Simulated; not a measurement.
# PtCdN6C6, PBE: a self-consistent calculation at fixed positions

Program: an electronic-structure code (development build), plane waves with its own PAW datasets. The cell is strained, with displaced atoms. It was generated, and needn't be a real material.

## Input

Lengths are in Å, energies in eV and positions fractional. Keys for the starting density, mixing and convergence are left out.

```yaml
crystal:
  lattice:
    - [0.00209725, 5.41777262, 5.42097869]
    - [5.4199876, 0.00125883, 5.42181711]
    - [5.42031437, 5.41893781, 0.00093207]
  atoms:
    - { symbol: Pt, position: [0.9918024, 0.00133555, 0.99627292] }
    - { symbol: Cd, position: [0.5168093, 0.48269138, 0.50440106] }
    - { symbol: "N", position: [0.29067167, 0.29483932, 0.7151321] }
    - { symbol: "N", position: [0.69459298, 0.73679275, 0.28737599] }
    - { symbol: "N", position: [0.71039094, 0.28687875, 0.29429969] }
    - { symbol: "N", position: [0.28746766, 0.70778306, 0.71470368] }
    - { symbol: "N", position: [0.29723419, 0.70026751, 0.29317693] }
    - { symbol: "N", position: [0.72240001, 0.28989269, 0.69876341] }
    - { symbol: C, position: [0.19550338, 0.17374413, 0.8240597] }
    - { symbol: C, position: [0.80632442, 0.82789358, 0.18383821] }
    - { symbol: C, position: [0.80862038, 0.19548066, 0.18424333] }
    - { symbol: C, position: [0.17532949, 0.82519095, 0.8162293] }
    - { symbol: C, position: [0.18466971, 0.80999297, 0.18861569] }
    - { symbol: C, position: [0.81255834, 0.19122911, 0.80624943] }
kpoints:
  mp_grid: { grid: [3, 3, 3], shift: [0.0, 0.0, 0.0] }
magnetization:
  spin_polarized: false
scf:
  occupations: { method: fermi_dirac, width: 0.0218 }
  lower_state_search: "off"
hamiltonian:
  pseudopotentials: { kind: paw }
  xc: pbe
basis:
  ecutwfc: 420
```

## Result

- Free energy: -24580.9006 eV per cell, -1755.7786 eV per atom (its zero depends on the PAW datasets)
- Energy extrapolated to zero smearing: -24580.9006 eV per cell
- Valence electrons: 92
- k-points at the start of the run: 14
- Spin: not polarised

Electrons near each atom are the smooth valence density's integral over a sphere (radii in Å: Pt 1.40, Cd 1.40, N 1.02, C 1.06). The spheres may overlap, only waves up to 11 Å⁻¹ are summed, and the values aren't ionic charges.

| Atom | Electrons |
|---|---|
| Pt 1 | 17.83 |
| Cd 2 | 18.78 |
| N 3 | 5.27 |
| N 4 | 5.46 |
| N 5 | 5.51 |
| N 6 | 5.23 |
| N 7 | 5.25 |
| N 8 | 5.58 |
| C 9 | 4.58 |
| C 10 | 4.98 |
| C 11 | 4.91 |
| C 12 | 4.64 |
| C 13 | 4.55 |
| C 14 | 5.05 |

Long-wave Fourier components of the smooth valence density, as its integral over the cell times exp(-iG·r), in electrons:

| h k l | d, Å | Re | Im |
|---|---|---|---|
| 1 1 1 | 6.259 | -1.19 | 1.58 |
| 0 0 1 | 6.258 | -1.06 | 0.82 |
| 0 1 0 | 6.257 | -0.15 | -2.17 |
| 1 0 0 | 6.256 | -1.38 | 2.81 |
| 1 1 0 | 5.421 | 50.9 | 1.04 |
| 0 1 1 | 5.419 | 50.8 | 1.42 |
| 1 0 1 | 5.418 | 50.7 | -0.71 |
| 1 2 1 | 3.833 | 20.2 | 3.85 |
| 1 1 2 | 3.832 | 20.1 | -0.50 |
| 2 1 1 | 3.832 | 19.8 | 0.35 |
| 0 1 -1 | 3.832 | 20.2 | 2.34 |
| 1 0 -1 | 3.832 | 20.2 | -2.45 |
| 1 -1 0 | 3.830 | 19.6 | -1.10 |
| 2 2 1 | 3.269 | -1.89 | 1.24 |

This state isn't known to be the ground state.
